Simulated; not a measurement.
# C4H8Cl4F4, PBE: a self-consistent calculation at fixed positions

Program: an electronic-structure code (development build), plane waves with its own PAW datasets. The cell is a slab in vacuum. It was generated, and needn't be a real material.

## Input

Lengths are in Å, energies in eV and positions fractional. Keys for the starting density, mixing and convergence are left out.

```yaml
crystal:
  lattice:
    - [5.032632, 0.0, 0.0]
    - [-2.216153, 6.733875, 0.0]
    - [0.0, 0.0, 15.991223]
  atoms:
    - { symbol: C, position: [0.34493, 0.185184, 0.16137] }
    - { symbol: C, position: [0.267214, 0.173937, 0.434028] }
    - { symbol: C, position: [0.66479, 0.80406, 0.028839] }
    - { symbol: C, position: [0.604045, 0.80592, 0.307284] }
    - { symbol: H, position: [0.275418, 0.168239, 0.106806] }
    - { symbol: H, position: [0.233221, 0.119947, 0.368048] }
    - { symbol: H, position: [0.695077, 0.828872, 0.234446] }
    - { symbol: H, position: [0.611795, 0.819428, 0.512629] }
    - { symbol: H, position: [0.547184, 0.258953, 0.179091] }
    - { symbol: H, position: [0.520386, 0.247477, 0.441004] }
    - { symbol: H, position: [0.467279, 0.744131, 0.040246] }
    - { symbol: H, position: [0.39677, 0.712944, 0.314339] }
    - { symbol: Cl, position: [0.120252, 0.360742, 0.203436] }
    - { symbol: Cl, position: [0.112504, 0.345942, 0.470908] }
    - { symbol: Cl, position: [0.781211, 0.608417, 0.060547] }
    - { symbol: Cl, position: [0.794391, 0.63968, 0.343762] }
    - { symbol: F, position: [0.21855, 0.992994, 0.217451] }
    - { symbol: F, position: [0.190578, 0.997076, 0.491413] }
    - { symbol: F, position: [0.694605, 0.978744, 0.077505] }
    - { symbol: F, position: [0.666087, 0.957395, 0.352752] }
kpoints:
  mp_grid: { grid: [4, 3, 1], shift: [0.0, 0.5, 0.0] }
magnetization:
  spin_polarized: false
scf:
  occupations: { method: fermi_dirac }
  lower_state_search: "off"
hamiltonian:
  pseudopotentials: { kind: paw }
  xc: pbe
basis:
  ecutwfc: 420
```

## Result

- Free energy: -8673.6171 eV per cell, -433.6809 eV per atom (its zero depends on the PAW datasets)
- Energy extrapolated to zero smearing: -8673.4832 eV per cell
- Valence electrons: 80
- k-points at the start of the run: 7
- Spin: not polarised

Electrons near each atom are the smooth valence density's integral over a sphere (radii in Å: C 1.06, H 0.66, Cl 1.28, F 0.96). The spheres may overlap, only waves up to 11 Å⁻¹ are summed, and the values aren't ionic charges.

| Atom | Electrons |
|---|---|
| C 1 | 4.23 |
| C 2 | 4.28 |
| C 3 | 4.37 |
| C 4 | 5.10 |
| H 5 | 1.10 |
| H 6 | 0.84 |
| H 7 | 0.72 |
| H 8 | 0.40 |
| H 9 | 0.94 |
| H 10 | 0.74 |
| H 11 | 1.06 |
| H 12 | 0.94 |
| Cl 13 | 6.13 |
| Cl 14 | 6.35 |
| Cl 15 | 6.33 |
| Cl 16 | 6.31 |
| F 17 | 6.63 |
| F 18 | 6.69 |
| F 19 | 6.74 |
| F 20 | 6.95 |

Long-wave Fourier components of the smooth valence density, as its integral over the cell times exp(-iG·r), in electrons:

| h k l | d, Å | Re | Im |
|---|---|---|---|
| 0 0 1 | 15.991 | -5.62 | -45.7 |
| 0 0 2 | 7.996 | 7.12 | -0.41 |
| 0 1 0 | 6.734 | 17.3 | 2.45 |
| 0 1 1 | 6.206 | -2.23 | -2.40 |
| 0 1 -1 | 6.206 | -5.15 | 17.0 |
| 0 0 3 | 5.330 | -3.79 | -14.4 |
| 0 1 2 | 5.151 | -3.20 | -0.44 |
| 0 1 -2 | 5.151 | 6.14 | 0.40 |
| 1 0 0 | 4.780 | -1.40 | 0.72 |
| 1 -1 0 | 4.643 | 14.7 | 2.89 |
| 1 0 1 | 4.580 | -4.69 | 16.0 |
| 1 0 -1 | 4.580 | -6.58 | 11.3 |
| 1 -1 1 | 4.459 | -0.03 | -4.36 |
| 1 -1 -1 | 4.459 | -3.96 | 9.90 |

This state isn't known to be the ground state.
